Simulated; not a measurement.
# Hg2Nd2Cs2Se6, PBE: a self-consistent calculation at fixed positions

Program: an electronic-structure code (development build), plane waves with its own PAW datasets. The cell is strained, with displaced atoms. It was generated, and needn't be a real material.

## Input

Lengths are in Å, energies in eV and positions fractional. Keys for the starting density, mixing and convergence are left out.

```yaml
crystal:
  lattice:
    - [4.298976, -0.00452, -0.002992]
    - [2.157741, -8.055564, 0.02175]
    - [0.007755, 0.032998, -11.254439]
  atoms:
    - { symbol: Hg, position: [0.445319, 0.110415, 0.754483] }
    - { symbol: Hg, position: [0.548681, 0.898606, 0.258115] }
    - { symbol: Nd, position: [0.012866, 0.002076, 0.98046] }
    - { symbol: Nd, position: [0.05075, 0.015222, 0.486073] }
    - { symbol: Cs, position: [0.682568, 0.524666, 0.77549] }
    - { symbol: Cs, position: [0.280844, 0.478061, 0.234531] }
    - { symbol: Se, position: [0.310168, 0.263173, 0.939979] }
    - { symbol: Se, position: [0.625823, 0.72236, 0.469349] }
    - { symbol: Se, position: [0.593312, 0.747136, 0.037695] }
    - { symbol: Se, position: [0.350235, 0.24892, 0.555405] }
    - { symbol: Se, position: [0.023455, 0.920962, 0.73904] }
    - { symbol: Se, position: [0.925415, 0.107313, 0.245429] }
kpoints:
  mp_grid: { grid: [4, 3, 2], shift: [0.0, 0.0, 0.5] }
magnetization:
  spin_polarized: false
scf:
  occupations: { method: fermi_dirac }
  lower_state_search: "off"
hamiltonian:
  pseudopotentials: { kind: paw }
  xc: pbe
basis:
  ecutwfc: 420
```

## Result

- Free energy: -86455.1602 eV per cell, -7204.5967 eV per atom (its zero depends on the PAW datasets)
- Energy extrapolated to zero smearing: -86454.4878 eV per cell
- Valence electrons: 182
- k-points at the start of the run: 12
- Spin: not polarised

Electrons near each atom are the smooth valence density's integral over a sphere (radii in Å: Hg 1.40, Nd 1.40, Cs 1.40, Se 1.40). The spheres may overlap, only waves up to 11 Å⁻¹ are summed, and the values aren't ionic charges.

| Atom | Electrons |
|---|---|
| Hg 1 | 18.81 |
| Hg 2 | 18.56 |
| Nd 3 | 11.51 |
| Nd 4 | 11.51 |
| Cs 5 | 6.69 |
| Cs 6 | 6.68 |
| Se 7 | 15.15 |
| Se 8 | 14.89 |
| Se 9 | 15.00 |
| Se 10 | 15.11 |
| Se 11 | 15.14 |
| Se 12 | 15.07 |

Long-wave Fourier components of the smooth valence density, as its integral over the cell times exp(-iG·r), in electrons:

| h k l | d, Å | Re | Im |
|---|---|---|---|
| 0 0 1 | 11.254 | 0.65 | 4.78 |
| 0 1 0 | 8.053 | 59.8 | -4.38 |
| 0 1 -1 | 6.567 | -22.1 | -1.73 |
| 0 1 1 | 6.531 | 18.9 | 1.10 |
| 0 0 2 | 5.627 | -6.23 | 4.74 |
| 0 1 -2 | 4.625 | -22.8 | 4.26 |
| 0 1 2 | 4.600 | -19.9 | 7.47 |
| 1 1 0 | 4.156 | -21.9 | -10.5 |
| 1 0 0 | 4.151 | -22.5 | -6.70 |
| 0 2 0 | 4.027 | -6.95 | -7.09 |
| 1 1 -1 | 3.899 | 17.7 | 4.22 |
| 1 0 1 | 3.898 | 20.4 | -0.46 |
| 1 1 1 | 3.898 | -16.8 | -3.35 |
| 1 0 -1 | 3.891 | -18.6 | -1.87 |

This state isn't known to be the ground state.
